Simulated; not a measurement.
# Ni2Ag2O4, r2SCAN: a self-consistent calculation at fixed positions

Program: an electronic-structure code (development build), plane waves with its own PAW datasets. The cell is strained, with displaced atoms. It was generated, and needn't be a real material.

## Input

Lengths are in Å, energies in eV and positions fractional. Keys for the starting density, mixing and convergence are left out.

```yaml
crystal:
  lattice:
    - [4.363301, 2.455752, 0.037864]
    - [-1.461733, 2.468395, -0.028843]
    - [1.523924, 0.789318, 6.214078]
  atoms:
    - { symbol: Ni, position: [0.990375, 0.53893, 0.487942], spin: 2.0 }
    - { symbol: Ni, position: [0.497387, 0.971107, 0.496282], spin: -2.0 }
    - { symbol: Ag, position: [0.027795, 0.053949, 0.957828] }
    - { symbol: Ag, position: [0.505077, 0.511192, 0.998032] }
    - { symbol: O, position: [0.406114, 0.524255, 0.342796] }
    - { symbol: O, position: [0.861284, 0.012896, 0.350789] }
    - { symbol: O, position: [0.121706, 0.993777, 0.642336] }
    - { symbol: O, position: [0.607647, 0.550586, 0.675356] }
kpoints:
  mp_grid: { grid: [4, 6, 3], shift: [0.0, 0.0, 0.0] }
magnetization:
  spin_polarized: true
scf:
  occupations: { method: cold, width: 0.0978 }
hamiltonian:
  pseudopotentials: { kind: paw }
  xc: r2scan
basis:
  ecutwfc: 500
```

## Result

- Free energy: -29167.7008 eV per cell, -3645.9626 eV per atom (its zero depends on the PAW datasets)
- Energy extrapolated to zero smearing: -29167.7016 eV per cell
- Valence electrons: 98
- k-points at the start of the run: 38
- Spin: collinear
- Total spin moment of the cell: about 0.5 μB

Electrons near each atom are the smooth valence density's integral over a sphere (radii in Å: Ni 1.38, Ag 1.40, O 0.95). The spheres may overlap, only waves up to 11 Å⁻¹ are summed, and the values aren't ionic charges. The spin moments are the program's own, from other spheres that don't overlap.

| Atom | Electrons | Spin moment, μB |
|---|---|---|
| Ni 1 | 18.52 | 1.07 |
| Ni 2 | 19.10 | -0.65 |
| Ag 3 | 18.18 | -0.01 |
| Ag 4 | 18.20 | 0.01 |
| O 5 | 5.76 | 0.02 |
| O 6 | 5.73 | 0.03 |
| O 7 | 5.78 | 0.02 |
| O 8 | 5.71 | 0.00 |

Long-wave Fourier components of the smooth valence density, as its integral over the cell times exp(-iG·r), in electrons:

| h k l | d, Å | Re | Im |
|---|---|---|---|
| 0 0 1 | 6.200 | -12.1 | 3.20 |
| 1 0 0 | 4.816 | -1.58 | -0.78 |
| 1 0 1 | 4.435 | 0.64 | 0.43 |
| 1 0 -1 | 3.382 | -2.05 | -5.26 |
| 0 0 2 | 3.100 | 44.3 | 9.96 |
| 1 0 2 | 3.007 | -0.77 | 4.41 |
| 0 1 0 | 2.868 | -0.29 | 4.21 |
| 0 1 -1 | 2.622 | -2.36 | -12.1 |
| 0 1 1 | 2.584 | -1.80 | -5.79 |
| 2 0 1 | 2.485 | 8.85 | -4.45 |
| 1 -1 0 | 2.481 | 9.07 | 2.13 |
| 1 1 0 | 2.447 | 7.10 | -7.81 |
| 1 -1 1 | 2.440 | 45.1 | 7.90 |
| 2 0 0 | 2.408 | 45.7 | -2.64 |

This state isn't known to be the ground state.
